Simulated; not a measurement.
# Si2Bi4, PBE: a self-consistent calculation at fixed positions

Program: an electronic-structure code (development build), plane waves with its own PAW datasets. The cell is a known structure type with other elements put in, then strained and with its atoms displaced. It was generated, and needn't be a real material.

## Input

Lengths are in Å, energies in eV and positions fractional. Keys for the starting density, mixing and convergence are left out.

```yaml
crystal:
  lattice:
    - [5.612381, 0.019395, -0.042641]
    - [0.023642, 6.8396, 0.045763]
    - [-0.031599, 0.027821, 4.19416]
  atoms:
    - { symbol: Si, position: [0.994963, 0.994534, 0.01344] }
    - { symbol: Si, position: [0.512082, 0.493799, 0.494722] }
    - { symbol: Bi, position: [0.20684, 0.35831, 0.998991] }
    - { symbol: Bi, position: [0.78603, 0.636385, 0.998127] }
    - { symbol: Bi, position: [0.724544, 0.148117, 0.491453] }
    - { symbol: Bi, position: [0.280992, 0.866668, 0.508909] }
kpoints:
  mp_grid: { grid: [3, 3, 4], shift: [0.0, 0.0, 0.0] }
magnetization:
  spin_polarized: false
scf:
  occupations: { method: fermi_dirac }
  lower_state_search: "off"
hamiltonian:
  pseudopotentials: { kind: paw }
  xc: pbe
basis:
  ecutwfc: 420
```

## Result

- Free energy: -50855.3194 eV per cell, -8475.8866 eV per atom (its zero depends on the PAW datasets)
- Energy extrapolated to zero smearing: -50855.2528 eV per cell
- Valence electrons: 68
- k-points at the start of the run: 19
- Spin: not polarised

Electrons near each atom are the smooth valence density's integral over a sphere (radii in Å: Si 1.40, Bi 1.40). The spheres may overlap, only waves up to 11 Å⁻¹ are summed, and the values aren't ionic charges.

| Atom | Electrons |
|---|---|
| Si 1 | 3.31 |
| Si 2 | 3.27 |
| Bi 3 | 12.87 |
| Bi 4 | 12.91 |
| Bi 5 | 12.91 |
| Bi 6 | 12.87 |

Long-wave Fourier components of the smooth valence density, as its integral over the cell times exp(-iG·r), in electrons:

| h k l | d, Å | Re | Im |
|---|---|---|---|
| 0 1 0 | 6.839 | -0.23 | -1.05 |
| 1 0 0 | 5.612 | 1.71 | 0.50 |
| 1 1 0 | 4.353 | -1.06 | -1.58 |
| 1 -1 0 | 4.323 | -1.82 | -0.72 |
| 0 0 1 | 4.194 | 0.01 | -0.03 |
| 0 1 1 | 3.596 | -21.4 | 0.33 |
| 0 1 -1 | 3.554 | -19.6 | 0.61 |
| 0 2 0 | 3.420 | -3.64 | 0.44 |
| 1 0 -1 | 3.384 | 9.47 | 0.03 |
| 1 0 1 | 3.335 | 11.1 | -0.08 |
| 1 -1 -1 | 3.041 | 22.9 | 0.63 |
| 1 1 -1 | 3.025 | -25.3 | 0.49 |
| 1 1 1 | 3.015 | -23.8 | -0.08 |
| 1 -1 1 | 2.980 | 23.3 | 0.51 |

This state isn't known to be the ground state.
